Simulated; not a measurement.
# Ca2Cd2Sn2, HSE06: a self-consistent calculation at fixed positions

Program: an electronic-structure code (development build), plane waves with its own PAW datasets. The cell is a known structure type with other elements put in, at an estimated volume. It was generated, and needn't be a real material.

## Input

Lengths are in Å, energies in eV and positions fractional. Keys for the starting density, mixing and convergence are left out.

```yaml
crystal:
  lattice:
    - [4.846434, 0.0, 0.0]
    - [-2.423217, 4.197137, 0.0]
    - [0.0, 0.0, 7.941697]
  atoms:
    - { symbol: Ca, position: [0.0, 0.0, 0.247] }
    - { symbol: Ca, position: [0.0, 0.0, 0.747] }
    - { symbol: Cd, position: [0.3333, 0.6667, 0.0518] }
    - { symbol: Cd, position: [0.6666, 0.3333, 0.5518] }
    - { symbol: Sn, position: [0.3333, 0.6667, 0.467] }
    - { symbol: Sn, position: [0.6666, 0.3333, 0.967] }
kpoints:
  mp_grid: { grid: [3, 3, 1], shift: [0, 0, 0] }
magnetization:
  spin_polarized: false
scf:
  occupations: { method: cold, width: 0.1997 }
hamiltonian:
  pseudopotentials: { kind: paw }
  xc: hse06
basis:
  ecutwfc: 420
```

## Result

The hybrid ran on the mesh above. Its free energy and density were then corrected to a 4×4×3 mesh, by adding the change that a PBE run showed between the two meshes.

- Free energy: -32211.3196 eV per cell, -5368.5533 eV per atom (its zero depends on the PAW datasets)
- Valence electrons: 88
- k-points at the start of the run: 4
- Spin: not polarised

Electrons near each atom are the smooth valence density's integral over a sphere (radii in Å: Ca 1.40, Cd 1.40, Sn 1.40). The spheres may overlap, only waves up to 11 Å⁻¹ are summed, and the values aren't ionic charges.

| Atom | Electrons |
|---|---|
| Ca 1 | 8.38 |
| Ca 2 | 8.38 |
| Cd 3 | 18.80 |
| Cd 4 | 18.80 |
| Sn 5 | 12.31 |
| Sn 6 | 12.31 |

Long-wave Fourier components of the smooth valence density, as the integral over the cell of the density times exp(-iG·r), in electrons:

| h k l | d, Å | Re | Im |
|---|---|---|---|
| 0 1 0 | 4.197 | -12.5 | 0.00 |
| 1 0 0 | 4.197 | -12.5 | -0.01 |
| 1 -1 0 | 4.197 | -12.5 | -0.01 |
| 0 0 2 | 3.971 | 29.8 | -11.5 |
| 0 1 1 | 3.711 | 11.9 | 8.65 |
| 0 1 -1 | 3.711 | -11.9 | 8.65 |
| 1 0 1 | 3.711 | -11.9 | -8.66 |
| 1 0 -1 | 3.711 | 11.9 | -8.65 |
| 1 -1 1 | 3.711 | 11.9 | 8.66 |
| 1 -1 -1 | 3.711 | -11.9 | 8.65 |
| 0 1 2 | 2.885 | -28.3 | 4.34 |
| 0 1 -2 | 2.885 | -28.3 | -4.34 |
| 1 0 2 | 2.885 | -28.3 | 4.34 |
| 1 0 -2 | 2.885 | -28.3 | -4.35 |

This state isn't known to be the ground state.
